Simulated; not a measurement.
# O8As4Rb4, r2SCAN: a self-consistent calculation at fixed positions

Program: an electronic-structure code (development build), plane waves with its own PAW datasets. The cell is strained, with displaced atoms. It was generated, and needn't be a real material.

## Input

Lengths are in Å, energies in eV and positions fractional. Keys for the starting density, mixing and convergence are left out.

```yaml
crystal:
  lattice:
    - [7.352155, -0.128743, -0.014413]
    - [-0.13677, 7.824319, 0.054005]
    - [-0.010688, 0.037696, 5.348336]
  atoms:
    - { symbol: O, position: [0.267578, 0.052703, 0.258097] }
    - { symbol: O, position: [0.740754, 0.964107, 0.767002] }
    - { symbol: O, position: [0.262083, 0.449484, 0.754446] }
    - { symbol: O, position: [0.741424, 0.547045, 0.258515] }
    - { symbol: As, position: [0.144973, 0.86419, 0.254064] }
    - { symbol: As, position: [0.845036, 0.130161, 0.749169] }
    - { symbol: As, position: [0.143144, 0.645445, 0.769416] }
    - { symbol: As, position: [0.858561, 0.361505, 0.245506] }
    - { symbol: Rb, position: [0.367029, 0.400566, 0.234667] }
    - { symbol: Rb, position: [0.628175, 0.608793, 0.750946] }
    - { symbol: Rb, position: [0.36116, 0.111506, 0.738548] }
    - { symbol: Rb, position: [0.63547, 0.89426, 0.234148] }
    - { symbol: O, position: [0.279474, 0.749264, 0.008733] }
    - { symbol: O, position: [0.723305, 0.244208, 0.492822] }
    - { symbol: O, position: [0.734671, 0.259846, 0.998477] }
    - { symbol: O, position: [0.270694, 0.745477, 0.483133] }
kpoints:
  mp_grid: { grid: [3, 3, 4], shift: [0.5, 0.5, 0.0] }
magnetization:
  spin_polarized: false
scf:
  occupations: { method: fermi_dirac }
  lower_state_search: "off"
hamiltonian:
  pseudopotentials: { kind: paw }
  xc: r2scan
basis:
  ecutwfc: 500
```

## Result

- Free energy: -37122.9074 eV per cell, -2320.1817 eV per atom (its zero depends on the PAW datasets)
- Energy extrapolated to zero smearing: -37122.9074 eV per cell
- Valence electrons: 144
- k-points at the start of the run: 19
- Spin: not polarised

Electrons near each atom are the smooth valence density's integral over a sphere (radii in Å: O 0.95, As 1.40, Rb 1.40). The spheres may overlap, only waves up to 11 Å⁻¹ are summed, and the values aren't ionic charges.

| Atom | Electrons |
|---|---|
| O 1 | 5.77 |
| O 2 | 6.08 |
| O 3 | 5.68 |
| O 4 | 5.75 |
| As 5 | 15.20 |
| As 6 | 16.09 |
| As 7 | 14.83 |
| As 8 | 15.25 |
| Rb 9 | 7.50 |
| Rb 10 | 7.49 |
| Rb 11 | 7.49 |
| Rb 12 | 7.49 |
| O 13 | 5.77 |
| O 14 | 5.76 |
| O 15 | 5.80 |
| O 16 | 5.76 |

Long-wave Fourier components of the smooth valence density, as the integral over the cell of the density times exp(-iG·r), in electrons:

| h k l | d, Å | Re | Im |
|---|---|---|---|
| 0 1 0 | 7.820 | 0.57 | 0.04 |
| 1 0 0 | 7.349 | 7.88 | 0.21 |
| 1 -1 0 | 5.451 | -33.4 | 0.40 |
| 0 0 1 | 5.348 | 2.57 | -1.21 |
| 1 1 0 | 5.264 | 33.8 | 1.17 |
| 0 1 1 | 4.443 | -1.20 | 2.22 |
| 0 1 -1 | 4.386 | -2.11 | 0.14 |
| 1 0 -1 | 4.332 | 1.50 | 0.64 |
| 1 0 1 | 4.317 | -0.57 | -0.28 |
| 0 2 0 | 3.910 | -5.28 | -0.98 |
| 1 -1 -1 | 3.841 | 28.1 | 1.30 |
| 1 -1 1 | 3.794 | -30.1 | 3.51 |
| 1 1 1 | 3.764 | -31.1 | 1.71 |
| 1 1 -1 | 3.739 | 31.0 | 1.46 |

This state isn't known to be the ground state.
